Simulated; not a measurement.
# SrSb2O6, PBE: a self-consistent calculation at fixed positions

Program: an electronic-structure code (development build), plane waves with its own PAW datasets. The cell matches entry 2009657 of the Crystallography Open Database, at 0.991 times its volume per atom.

## Input

Lengths are in Å, energies in eV and positions fractional. Keys for the starting density, mixing and convergence are left out.

```yaml
crystal:
  lattice:
    - [2.627933, 4.55171, 0.0]
    - [-2.627933, 4.55171, 0.0]
    - [0.0, 0.0, 5.349072]
  atoms:
    - { symbol: Sr, position: [0.0, 0.0, 0.0] }
    - { symbol: Sb, position: [0.33333, 0.33334, 0.5] }
    - { symbol: Sb, position: [0.66667, 0.66666, 0.5] }
    - { symbol: O, position: [0.3798, 0.6202, 0.3035] }
    - { symbol: O, position: [0.0, 0.3798, 0.3035] }
    - { symbol: O, position: [0.6202, 0.0, 0.3035] }
    - { symbol: O, position: [0.0, 0.6202, 0.6965] }
    - { symbol: O, position: [0.6202, 0.3798, 0.6965] }
    - { symbol: O, position: [0.3798, 0.0, 0.6965] }
kpoints:
  mp_grid: { grid: [4, 4, 4], shift: [0.0, 0.0, 0.0] }
magnetization:
  spin_polarized: false
scf:
  occupations: { method: fermi_dirac, width: 0.0316 }
  lower_state_search: "off"
hamiltonian:
  pseudopotentials: { kind: paw }
  xc: pbe
basis:
  ecutwfc: 420
```

## Result

- Free energy: -19919.1232 eV per cell, -2213.2359 eV per atom (its zero depends on the PAW datasets)
- Energy extrapolated to zero smearing: -19919.1232 eV per cell
- Valence electrons: 76
- k-points at the start of the run: 13
- Spin: not polarised

Electrons near each atom are the smooth valence density's integral over a sphere (radii in Å: Sr 1.40, Sb 1.40, O 0.95). The spheres may overlap, only waves up to 11 Å⁻¹ are summed, and the values aren't ionic charges.

| Atom | Electrons |
|---|---|
| Sr 1 | 8.00 |
| Sb 2 | 14.29 |
| Sb 3 | 14.29 |
| O 4 | 5.82 |
| O 5 | 5.82 |
| O 6 | 5.82 |
| O 7 | 5.82 |
| O 8 | 5.82 |
| O 9 | 5.82 |

Long-wave Fourier components of the smooth valence density, as its integral over the cell times exp(-iG·r), in electrons:

| h k l | d, Å | Re | Im |
|---|---|---|---|
| 0 0 1 | 5.349 | -27.7 | 0.00 |
| 0 1 0 | 4.552 | -9.40 | 0.00 |
| 1 0 0 | 4.552 | -9.40 | 0.00 |
| 1 1 0 | 4.552 | -9.40 | 0.00 |
| 0 1 1 | 3.466 | 16.5 | 0.00 |
| 0 1 -1 | 3.466 | 16.5 | 0.00 |
| 1 0 1 | 3.466 | 16.5 | 0.00 |
| 1 0 -1 | 3.466 | 16.5 | 0.00 |
| 1 1 1 | 3.466 | 16.5 | 0.00 |
| 1 1 -1 | 3.466 | 16.5 | 0.00 |
| 0 0 2 | 2.675 | 0.48 | 0.00 |
| 1 -1 0 | 2.628 | 8.02 | 0.00 |
| 1 2 0 | 2.628 | 8.02 | 0.00 |
| 2 1 0 | 2.628 | 8.02 | 0.00 |

This state isn't known to be the ground state.
